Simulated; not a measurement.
# La, PBE: a self-consistent calculation at fixed positions

Program: an electronic-structure code (development build), plane waves with its own PAW datasets. The system is an isolated atom, molecule or cluster in a periodic box.

## Input

Lengths are in Å, energies in eV and positions fractional. Keys for the starting density, mixing and convergence are left out.

```yaml
crystal:
  lattice:
    - [8.291623, 0.0, 0.0]
    - [0.0, 7.247224, 0.0]
    - [0.0, 0.0, 6.420747]
  atoms:
    - { symbol: La, position: [0.364637, 0.03486, 0.602669] }
kpoints:
  mp_grid: { grid: [1, 1, 1], shift: [0.0, 0.0, 0.0] }
magnetization:
  spin_polarized: false
scf:
  occupations: { method: fermi_dirac }
  lower_state_search: "off"
hamiltonian:
  pseudopotentials: { kind: paw }
  xc: pbe
basis:
  ecutwfc: 420
```

## Result

- Free energy: -6246.8114 eV per cell, -6246.8114 eV per atom (its zero depends on the PAW datasets)
- Energy extrapolated to zero smearing: -6246.6305 eV per cell
- Valence electrons: 11
- k-points at the start of the run: 1
- Spin: not polarised

Electrons near each atom are the smooth valence density's integral over a sphere (radii in Å: La 1.40). The spheres may overlap, only waves up to 11 Å⁻¹ are summed, and the values aren't ionic charges.

| Atom | Electrons |
|---|---|
| La 1 | 8.04 |

Long-wave Fourier components of the smooth valence density, as its integral over the cell times exp(-iG·r), in electrons:

| h k l | d, Å | Re | Im |
|---|---|---|---|
| 1 0 0 | 8.292 | -6.04 | -6.88 |
| 0 1 0 | 7.247 | 8.39 | -1.87 |
| 0 0 1 | 6.421 | -6.36 | 4.79 |
| 1 1 0 | 5.457 | -6.01 | -4.40 |
| 1 -1 0 | 5.457 | -3.58 | -6.53 |
| 1 0 1 | 5.077 | 6.84 | 1.42 |
| 1 0 -1 | 5.077 | 0.53 | 6.96 |
| 0 1 1 | 4.806 | -4.33 | 5.08 |
| 0 1 -1 | 4.806 | -6.07 | -2.76 |
| 1 1 1 | 4.158 | 5.94 | -0.08 |
| 1 1 -1 | 4.158 | 1.72 | 5.69 |
| 1 -1 1 | 4.158 | 5.41 | 2.45 |
| 1 -1 -1 | 4.158 | -0.85 | 5.88 |
| 2 0 0 | 4.146 | -0.80 | 6.13 |

This state isn't known to be the ground state.
